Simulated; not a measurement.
# Au2Sn2Ca2, r2SCAN: a self-consistent calculation at fixed positions

Program: an electronic-structure code (development build), plane waves with its own PAW datasets. The cell is a crystal's, with a point defect. It was generated, and needn't be a real material.

## Input

Lengths are in Å, energies in eV and positions fractional. Keys for the starting density, mixing and convergence are left out.

```yaml
crystal:
  lattice:
    - [2.351687, 4.100479, 0.050374]
    - [-2.352644, 4.101032, 0.001793]
    - [0.082152, 0.050932, 7.920674]
  atoms:
    - { symbol: Au, position: [0.345738, 0.34339, 0.257984] }
    - { symbol: Sn, position: [0.640135, 0.651309, 0.764899] }
    - { symbol: Ca, position: [0.99626, 0.008286, 0.003706] }
    - { symbol: Ca, position: [0.964512, 0.99372, 0.518117] }
    - { symbol: Sn, position: [0.355624, 0.340848, 0.73665] }
    - { symbol: Au, position: [0.665205, 0.696378, 0.235348] }
kpoints:
  mp_grid: { grid: [5, 5, 3], shift: [0.0, 0.0, 0.5] }
magnetization:
  spin_polarized: false
scf:
  occupations: { method: fermi_dirac }
  lower_state_search: "off"
hamiltonian:
  pseudopotentials: { kind: paw }
  xc: r2scan
basis:
  ecutwfc: 500
```

## Result

- Free energy: -42049.6518 eV per cell, -7008.2753 eV per atom (its zero depends on the PAW datasets)
- Energy extrapolated to zero smearing: -42049.6123 eV per cell
- Valence electrons: 86
- k-points at the start of the run: 38
- Spin: not polarised

Electrons near each atom are the smooth valence density's integral over a sphere (radii in Å: Au 1.40, Sn 1.40, Ca 1.40). The spheres may overlap, only waves up to 11 Å⁻¹ are summed, and the values aren't ionic charges.

| Atom | Electrons |
|---|---|
| Au 1 | 17.86 |
| Sn 2 | 12.50 |
| Ca 3 | 8.37 |
| Ca 4 | 8.40 |
| Sn 5 | 12.51 |
| Au 6 | 17.87 |

Long-wave Fourier components of the smooth valence density, as its integral over the cell times exp(-iG·r), in electrons:

| h k l | d, Å | Re | Im |
|---|---|---|---|
| 0 0 1 | 7.919 | 0.92 | -9.04 |
| 1 1 0 | 4.101 | -7.25 | 3.79 |
| 0 1 0 | 4.081 | -10.5 | 1.25 |
| 1 0 0 | 4.079 | -14.8 | 2.08 |
| 0 0 2 | 3.959 | -34.5 | -2.87 |
| 1 0 1 | 3.663 | 0.36 | 5.00 |
| 1 1 1 | 3.660 | 2.03 | 3.76 |
| 0 1 -1 | 3.645 | -1.79 | 0.60 |
| 1 1 -1 | 3.622 | -2.53 | -13.9 |
| 0 1 1 | 3.611 | 1.62 | 4.54 |
| 1 0 -1 | 3.591 | -0.58 | -1.60 |
| 1 0 2 | 2.876 | 32.9 | -0.02 |
| 1 1 2 | 2.867 | 26.5 | -1.05 |
| 0 1 -2 | 2.858 | 28.3 | 0.59 |

This state isn't known to be the ground state.
